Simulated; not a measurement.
# W2Mn2F8, PBE: a self-consistent calculation at fixed positions

Program: an electronic-structure code (development build), plane waves with its own PAW datasets. The cell is a known structure type with other elements put in, then strained and with its atoms displaced. It was generated, and needn't be a real material.

## Input

Lengths are in Å, energies in eV and positions fractional. Keys for the starting density, mixing and convergence are left out.

```yaml
crystal:
  lattice:
    - [5.10415, -0.019404, -0.108711]
    - [-0.022756, 6.059924, 0.2184]
    - [-0.375076, 0.197773, 5.633727]
  atoms:
    - { symbol: W, position: [0.010375, 0.161512, 0.259004] }
    - { symbol: W, position: [0.006732, 0.809645, 0.73817] }
    - { symbol: Mn, position: [0.499965, 0.693565, 0.254178] }
    - { symbol: Mn, position: [0.497111, 0.331109, 0.764012] }
    - { symbol: F, position: [0.22515, 0.094383, 0.955293] }
    - { symbol: F, position: [0.783558, 0.103418, 0.554592] }
    - { symbol: F, position: [0.819188, 0.887186, 0.039312] }
    - { symbol: F, position: [0.223393, 0.901842, 0.449062] }
    - { symbol: F, position: [0.252694, 0.362401, 0.36959] }
    - { symbol: F, position: [0.749573, 0.36574, 0.128302] }
    - { symbol: F, position: [0.738446, 0.632449, 0.607587] }
    - { symbol: F, position: [0.272278, 0.629524, 0.895445] }
kpoints:
  mp_grid: { grid: [4, 3, 3], shift: [0.0, 0.5, 0.5] }
magnetization:
  spin_polarized: false
scf:
  occupations: { method: fermi_dirac }
  lower_state_search: "off"
hamiltonian:
  pseudopotentials: { kind: paw }
  xc: pbe
basis:
  ecutwfc: 420
```

## Result

- Free energy: -35020.1890 eV per cell, -2918.3491 eV per atom (its zero depends on the PAW datasets)
- Energy extrapolated to zero smearing: -35019.7258 eV per cell
- Valence electrons: 114
- k-points at the start of the run: 19
- Spin: not polarised

Electrons near each atom are the smooth valence density's integral over a sphere (radii in Å: W 1.40, Mn 1.40, F 0.96). The spheres may overlap, only waves up to 11 Å⁻¹ are summed, and the values aren't ionic charges.

| Atom | Electrons |
|---|---|
| W 1 | 12.86 |
| W 2 | 12.81 |
| Mn 3 | 13.90 |
| Mn 4 | 13.87 |
| F 5 | 6.68 |
| F 6 | 6.69 |
| F 7 | 6.69 |
| F 8 | 6.74 |
| F 9 | 6.77 |
| F 10 | 6.75 |
| F 11 | 6.77 |
| F 12 | 6.77 |

Long-wave Fourier components of the smooth valence density, as its integral over the cell times exp(-iG·r), in electrons:

| h k l | d, Å | Re | Im |
|---|---|---|---|
| 0 1 0 | 6.048 | 2.61 | 1.93 |
| 0 0 1 | 5.614 | -0.26 | -1.10 |
| 1 0 0 | 5.086 | 0.29 | -1.89 |
| 0 1 1 | 4.268 | -4.31 | -2.98 |
| 0 1 -1 | 3.977 | 1.69 | 1.43 |
| 1 0 -1 | 3.944 | 0.04 | -0.57 |
| 1 -1 0 | 3.897 | 23.9 | -1.41 |
| 1 1 0 | 3.889 | 23.1 | -1.21 |
| 1 0 1 | 3.615 | -1.88 | -2.18 |
| 1 -1 -1 | 3.384 | -31.1 | -1.40 |
| 1 1 -1 | 3.229 | 33.7 | 1.09 |
| 1 1 1 | 3.165 | -31.7 | 3.34 |
| 1 -1 1 | 3.045 | 30.7 | -1.43 |
| 0 2 0 | 3.024 | -18.2 | 0.63 |

This state isn't known to be the ground state.
